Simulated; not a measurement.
# BiKCs2Br6, a composed functional: a self-consistent calculation at fixed positions

Program: an electronic-structure code (development build), plane waves with its own PAW datasets. The cell is a known structure type with other elements put in, then strained and with its atoms displaced. It was generated, and needn't be a real material.

## Input

Lengths are in Å, energies in eV and positions fractional. Keys for the starting density, mixing and convergence are left out.

```yaml
crystal:
  lattice:
    - [0.318933, 5.807977, 5.741058]
    - [5.889247, 0.339938, 5.720052]
    - [6.022251, 5.919976, 0.206934]
  atoms:
    - { symbol: Bi, position: [0.997491, 0.003359, 0.997605] }
    - { symbol: K, position: [0.500539, 0.499158, 0.49202] }
    - { symbol: Cs, position: [0.248933, 0.250348, 0.251835] }
    - { symbol: Cs, position: [0.749486, 0.754725, 0.744362] }
    - { symbol: Br, position: [0.245162, 0.753333, 0.254835] }
    - { symbol: Br, position: [0.241874, 0.750249, 0.749584] }
    - { symbol: Br, position: [0.750517, 0.259671, 0.744065] }
    - { symbol: Br, position: [0.750371, 0.247062, 0.248298] }
    - { symbol: Br, position: [0.248598, 0.2471, 0.754392] }
    - { symbol: Br, position: [0.740846, 0.753433, 0.252784] }
kpoints:
  mp_grid: { grid: [2, 2, 2], shift: [0, 0, 0] }
magnetization:
  spin_polarized: false
scf:
  occupations: { method: fermi_dirac }
hamiltonian:
  pseudopotentials: { kind: paw }
  xc:
    exchange: pbe
    correlation: pbe
    exx: [{ coeff: 0.394, omega: 0.796 }, { coeff: 0.081 }]
basis:
  ecutwfc: 420
```

## Result

The hybrid ran on the mesh above. Its free energy and density were then corrected to a 3×3×3 mesh, by adding the change that a PBE run showed between the two meshes.

- Free energy: -42023.0078 eV per cell, -4202.3008 eV per atom (its zero depends on the PAW datasets)
- Valence electrons: 84
- k-points at the start of the run: 8
- Spin: not polarised

Electrons near each atom are the smooth valence density's integral over a sphere (radii in Å: Bi 1.40, K 1.40, Cs 1.40, Br 1.40). The spheres may overlap, only waves up to 11 Å⁻¹ are summed, and the values aren't ionic charges.

| Atom | Electrons |
|---|---|
| Bi 1 | 12.54 |
| K 2 | 8.01 |
| Cs 3 | 6.67 |
| Cs 4 | 6.67 |
| Br 5 | 6.12 |
| Br 6 | 6.10 |
| Br 7 | 6.11 |
| Br 8 | 6.11 |
| Br 9 | 6.13 |
| Br 10 | 6.13 |

Long-wave Fourier components of the smooth valence density, as its integral over the cell times exp(-iG·r), in electrons:

| h k l | d, Å | Re | Im |
|---|---|---|---|
| 1 1 1 | 6.917 | 4.90 | -0.27 |
| 0 0 1 | 6.589 | 4.31 | -0.21 |
| 1 0 0 | 6.429 | 5.12 | 0.22 |
| 0 1 0 | 6.393 | 5.16 | -0.26 |
| 0 1 1 | 5.781 | 17.9 | -0.48 |
| 1 0 1 | 5.678 | 17.8 | 0.78 |
| 1 1 0 | 5.622 | 17.7 | -0.20 |
| 1 1 2 | 4.218 | 17.3 | 0.68 |
| 1 2 1 | 4.093 | 17.0 | -0.96 |
| 2 1 1 | 4.074 | 16.9 | 0.90 |
| 1 0 -1 | 3.971 | 16.6 | -0.94 |
| 0 1 -1 | 3.920 | 16.5 | -0.67 |
| 1 -1 0 | 3.902 | 16.4 | 0.19 |
| 1 2 2 | 3.593 | 3.18 | -0.60 |

This state isn't known to be the ground state.
